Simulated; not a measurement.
# Se2NdRb, a composed functional: a self-consistent calculation at fixed positions

Program: an electronic-structure code (development build), plane waves with its own PAW datasets. The cell is disordered. It was generated, and needn't be a real material.

## Input

Lengths are in Å, energies in eV and positions fractional. Keys for the starting density, mixing and convergence are left out.

```yaml
crystal:
  lattice:
    - [4.640027, -0.090436, 0.026261]
    - [-1.282944, 5.243797, 0.850161]
    - [-0.699048, -0.585614, 5.422938]
  atoms:
    - { symbol: Se, position: [0.607866, 0.63626, 0.361921] }
    - { symbol: Se, position: [0.600023, 0.834289, 0.910491] }
    - { symbol: Nd, position: [0.293243, 0.062415, 0.436938] }
    - { symbol: Rb, position: [0.966309, 0.418581, 0.83747] }
kpoints:
  mp_grid: { grid: [4, 4, 4], shift: [0.5, 0.0, 0.5] }
magnetization:
  spin_polarized: false
scf:
  occupations: { method: fermi_dirac }
  lower_state_search: standard
hamiltonian:
  pseudopotentials: { kind: paw }
  xc: { exchange: r2scan, correlation: pbe }
basis:
  ecutwfc: 500
```

## Result

- Free energy: -21577.7582 eV per cell, -5394.4396 eV per atom (its zero depends on the PAW datasets)
- Energy extrapolated to zero smearing: -21577.5580 eV per cell
- Valence electrons: 55
- k-points at the start of the run: 32
- Spin: not polarised

Electrons near each atom are the smooth valence density's integral over a sphere (radii in Å: Se 1.40, Nd 1.40, Rb 1.40). The spheres may overlap, only waves up to 11 Å⁻¹ are summed, and the values aren't ionic charges.

| Atom | Electrons |
|---|---|
| Se 1 | 15.03 |
| Se 2 | 15.01 |
| Nd 3 | 11.46 |
| Rb 4 | 7.53 |

Long-wave Fourier components of the smooth valence density, as its integral over the cell times exp(-iG·r), in electrons:

| h k l | d, Å | Re | Im |
|---|---|---|---|
| 0 0 1 | 5.452 | -3.37 | -1.42 |
| 0 1 0 | 5.280 | 1.66 | 15.6 |
| 1 0 0 | 4.467 | -18.0 | 8.48 |
| 1 -1 0 | 3.917 | 9.38 | 7.93 |
| 0 1 1 | 3.898 | 3.49 | 7.33 |
| 0 1 -1 | 3.696 | -1.08 | 1.70 |
| 1 0 -1 | 3.643 | 4.51 | 1.79 |
| 1 -1 -1 | 3.396 | -0.98 | 28.8 |
| 1 0 1 | 3.293 | 0.51 | 14.6 |
| 1 1 0 | 3.060 | -17.0 | -23.5 |
| 1 -1 1 | 3.002 | -16.9 | 3.31 |
| 0 0 2 | 2.726 | 5.29 | 26.9 |
| 1 1 -1 | 2.715 | -0.88 | 12.3 |
| 0 2 0 | 2.640 | -0.25 | -2.12 |

This state isn't known to be the ground state.
